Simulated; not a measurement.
# MoC, a composed functional: a self-consistent calculation at fixed positions

Program: an electronic-structure code (development build), plane waves with its own PAW datasets. The cell is a known structure type with other elements put in, at an estimated volume. It was generated, and needn't be a real material.

## Input

Lengths are in Å, energies in eV and positions fractional. Keys for the starting density, mixing and convergence are left out.

```yaml
crystal:
  lattice:
    - [1.419397, 2.458466, 0.0]
    - [-1.419397, 2.458466, 0.0]
    - [0.0, 0.0, 2.772464]
  atoms:
    - { symbol: Mo, position: [0.0, 0.0, 0.0] }
    - { symbol: C, position: [0.66667, 0.66666, 0.5] }
kpoints:
  mp_grid: { grid: [5, 5, 4], shift: [0, 0, 0] }
magnetization:
  spin_polarized: false
scf:
  occupations: { method: fermi_dirac }
hamiltonian:
  pseudopotentials: { kind: paw }
  xc: { preset: r2scan0, exx: 0.38 }
basis:
  ecutwfc: 500
```

## Result

The hybrid ran on the mesh above. Its free energy and density were then corrected to a 7×7×6 mesh, by adding the change that an r2SCAN run showed between the two meshes.

- Free energy: -5217.5624 eV per cell, -2608.7812 eV per atom (its zero depends on the PAW datasets)
- Valence electrons: 18
- k-points at the start of the run: 15
- Spin: not polarised

Electrons near each atom are the smooth valence density's integral over a sphere (radii in Å: Mo 1.40, C 1.06). The spheres may overlap, only waves up to 11 Å⁻¹ are summed, and the values aren't ionic charges.

| Atom | Electrons |
|---|---|
| Mo 1 | 13.41 |
| C 2 | 4.17 |

Long-wave Fourier components of the smooth valence density, as its integral over the cell times exp(-iG·r), in electrons:

| h k l | d, Å | Re | Im |
|---|---|---|---|
| 0 0 1 | 2.772 | 4.83 | 0.00 |
| 0 1 0 | 2.458 | 5.06 | 1.57 |
| 1 0 0 | 2.458 | 5.06 | 1.57 |
| 1 1 0 | 2.458 | 5.06 | -1.57 |
| 0 1 1 | 1.839 | 4.09 | -0.85 |
| 0 1 -1 | 1.839 | 4.09 | -0.85 |
| 1 0 1 | 1.839 | 4.09 | -0.85 |
| 1 0 -1 | 1.839 | 4.09 | -0.85 |
| 1 1 1 | 1.839 | 4.09 | 0.85 |
| 1 1 -1 | 1.839 | 4.09 | 0.85 |
| 1 2 0 | 1.419 | 2.19 | 0.00 |
| 1 -1 0 | 1.419 | 2.19 | 0.00 |
| 2 1 0 | 1.419 | 2.19 | 0.00 |
| 0 0 2 | 1.386 | 2.02 | 0.00 |

This state isn't known to be the ground state.
